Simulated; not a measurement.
# Cd4Tl3FeSb4, a composed functional: a self-consistent calculation at fixed positions

Program: an electronic-structure code (development build), plane waves with its own PAW datasets. The cell is a crystal's, with a point defect. It was generated, and needn't be a real material.

## Input

Lengths are in Å, energies in eV and positions fractional. Keys for the starting density, mixing and convergence are left out.

```yaml
crystal:
  lattice:
    - [8.256373, -0.076439, 0.04733]
    - [-0.045665, 4.977964, -0.020905]
    - [0.049281, -0.036435, 8.632459]
  atoms:
    - { symbol: Cd, position: [0.839763, 0.754575, 0.4134] }
    - { symbol: Cd, position: [0.655176, 0.234146, 0.919679] }
    - { symbol: Cd, position: [0.339364, 0.753589, 0.078905] }
    - { symbol: Cd, position: [0.153174, 0.243, 0.582873] }
    - { symbol: Tl, position: [0.496181, 0.760086, 0.671516] }
    - { symbol: Fe, position: [0.006536, 0.249402, 0.172973] }
    - { symbol: Tl, position: [4.6e-05, 0.733735, 0.831583] }
    - { symbol: Tl, position: [0.501761, 0.24182, 0.330522] }
    - { symbol: Sb, position: [0.689147, 0.752403, 0.100519] }
    - { symbol: Sb, position: [0.80704, 0.247175, 0.591474] }
    - { symbol: Sb, position: [0.20116, 0.764291, 0.40041] }
    - { symbol: Sb, position: [0.305149, 0.222291, 0.899261] }
kpoints:
  mp_grid: { grid: [2, 4, 2], shift: [0.5, 0.5, 0.0] }
magnetization:
  spin_polarized: false
scf:
  occupations: { method: fermi_dirac }
  lower_state_search: "off"
hamiltonian:
  pseudopotentials: { kind: paw }
  xc: { exchange: { b88: 0.54, slater: 0.46 }, correlation: pbesol }
basis:
  ecutwfc: 420
```

## Result

- Free energy: -96735.1674 eV per cell, -8061.2639 eV per atom (its zero depends on the PAW datasets)
- Energy extrapolated to zero smearing: -96734.9066 eV per cell
- Valence electrons: 195
- k-points at the start of the run: 8
- Spin: not polarised

Electrons near each atom are the smooth valence density's integral over a sphere (radii in Å: Cd 1.40, Tl 1.40, Fe 1.40, Sb 1.40). The spheres may overlap, only waves up to 11 Å⁻¹ are summed, and the values aren't ionic charges.

| Atom | Electrons |
|---|---|
| Cd 1 | 18.67 |
| Cd 2 | 18.69 |
| Cd 3 | 18.70 |
| Cd 4 | 18.70 |
| Tl 5 | 11.18 |
| Fe 6 | 14.80 |
| Tl 7 | 11.17 |
| Tl 8 | 11.18 |
| Sb 9 | 13.04 |
| Sb 10 | 13.06 |
| Sb 11 | 13.03 |
| Sb 12 | 13.05 |

Long-wave Fourier components of the smooth valence density, as its integral over the cell times exp(-iG·r), in electrons:

| h k l | d, Å | Re | Im |
|---|---|---|---|
| 0 0 1 | 8.632 | 1.64 | -3.89 |
| 1 0 0 | 8.255 | 2.83 | -1.07 |
| 1 0 1 | 6.000 | -25.0 | -4.29 |
| 1 0 -1 | 5.932 | -27.0 | 2.16 |
| 0 1 0 | 4.977 | 7.05 | -3.75 |
| 0 1 -1 | 4.327 | -21.4 | -1.25 |
| 0 0 2 | 4.316 | 25.7 | -1.98 |
| 1 -1 0 | 4.297 | -2.97 | 3.61 |
| 0 1 1 | 4.296 | 22.3 | -0.22 |
| 1 1 0 | 4.228 | -2.49 | -6.88 |
| 2 0 0 | 4.128 | -18.8 | -1.54 |
| 1 -1 1 | 3.867 | -10.4 | -1.02 |
| 1 0 2 | 3.843 | -10.4 | -3.55 |
| 1 -1 -1 | 3.827 | -18.1 | 3.17 |

This state isn't known to be the ground state.
